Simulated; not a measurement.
# Pb4Te4Pd6, a composed functional +U: a self-consistent calculation at fixed positions

Program: an electronic-structure code (development build), plane waves with its own PAW datasets. The cell is strained, with displaced atoms. It was generated, and needn't be a real material.

## Input

Lengths are in Å, energies in eV and positions fractional. Keys for the starting density, mixing and convergence are left out.

```yaml
crystal:
  lattice:
    - [8.478327, -0.025258, -0.01926]
    - [-0.017442, 5.912332, -0.007824]
    - [-0.01415, -0.008324, 6.282908]
  atoms:
    - { symbol: Pb, position: [0.252809, 0.771465, 0.792495] }
    - { symbol: Pb, position: [0.750765, 0.24375, 0.195024] }
    - { symbol: Pb, position: [0.240029, 0.255554, 0.252591] }
    - { symbol: Pb, position: [0.746593, 0.744087, 0.747018] }
    - { symbol: Te, position: [0.953639, 0.237224, 0.678835] }
    - { symbol: Te, position: [0.55082, 0.262344, 0.652585] }
    - { symbol: Te, position: [0.462738, 0.749872, 0.310383] }
    - { symbol: Te, position: [0.037028, 0.734081, 0.338162] }
    - { symbol: Pd, position: [0.265995, 0.251996, 0.785279] }
    - { symbol: Pd, position: [0.739779, 0.761994, 0.217383] }
    - { symbol: Pd, position: [0.006107, 0.997928, 0.986096] }
    - { symbol: Pd, position: [0.503537, 0.476327, 0.999023] }
    - { symbol: Pd, position: [0.506183, 0.988722, 0.004995] }
    - { symbol: Pd, position: [0.004155, 0.493379, 0.986637] }
kpoints:
  mp_grid: { grid: [2, 3, 3], shift: [0.5, 0.0, 0.5] }
magnetization:
  spin_polarized: false
scf:
  occupations: { method: gaussian, width: 0.0207 }
  lower_state_search: "off"
hamiltonian:
  pseudopotentials: { kind: paw }
  xc: { exchange: r2scan, correlation: pbe }
  hubbard: { projectors: atomic, sites: [{ species: Pd, l: d, u_eff: 2.1 }] }
basis:
  ecutwfc: 500
```

## Result

- Free energy: -117568.7258 eV per cell, -8397.7661 eV per atom (its zero depends on the PAW datasets)
- Energy extrapolated to zero smearing: -117568.7242 eV per cell
- Valence electrons: 228
- k-points at the start of the run: 9
- Spin: not polarised

Electrons near each atom are the smooth valence density's integral over a sphere (radii in Å: Pb 1.40, Te 1.40, Pd 1.40). The spheres may overlap, only waves up to 11 Å⁻¹ are summed, and the values aren't ionic charges.

| Atom | Electrons |
|---|---|
| Pb 1 | 11.97 |
| Pb 2 | 11.98 |
| Pb 3 | 11.91 |
| Pb 4 | 11.92 |
| Te 5 | 14.28 |
| Te 6 | 14.21 |
| Te 7 | 14.36 |
| Te 8 | 14.17 |
| Pd 9 | 17.45 |
| Pd 10 | 17.54 |
| Pd 11 | 17.54 |
| Pd 12 | 17.54 |
| Pd 13 | 17.58 |
| Pd 14 | 17.51 |

Eigenvalues of the Hubbard occupation matrices (for one spin):

- Pd 9 4d: 0.95 0.96 0.98 0.98 0.99
- Pd 10 4d: 0.95 0.96 0.98 0.98 0.99
- Pd 11 4d: 0.93 0.98 0.98 0.99 0.99
- Pd 12 4d: 0.94 0.98 0.98 0.99 0.99
- Pd 13 4d: 0.94 0.98 0.98 0.99 0.99
- Pd 14 4d: 0.93 0.98 0.98 0.99 0.99

Long-wave Fourier components of the smooth valence density, as its integral over the cell times exp(-iG·r), in electrons:

| h k l | d, Å | Re | Im |
|---|---|---|---|
| 1 0 0 | 8.478 | -2.30 | 2.05 |
| 0 0 1 | 6.283 | 51.7 | 1.77 |
| 0 1 0 | 5.912 | 0.98 | -1.82 |
| 1 0 -1 | 5.059 | -17.9 | -4.19 |
| 1 0 1 | 5.037 | 16.0 | 2.66 |
| 1 -1 0 | 4.863 | 17.2 | 0.62 |
| 1 1 0 | 4.836 | -16.3 | 0.66 |
| 0 1 -1 | 4.311 | -29.9 | -1.55 |
| 0 1 1 | 4.300 | 33.0 | -0.96 |
| 2 0 0 | 4.239 | 30.5 | -4.31 |
| 1 -1 -1 | 3.846 | -0.44 | 0.73 |
| 1 -1 1 | 3.845 | 11.0 | 4.11 |
| 1 1 -1 | 3.841 | -6.91 | -6.77 |
| 1 1 1 | 3.824 | -5.16 | 1.95 |

This state isn't known to be the ground state.
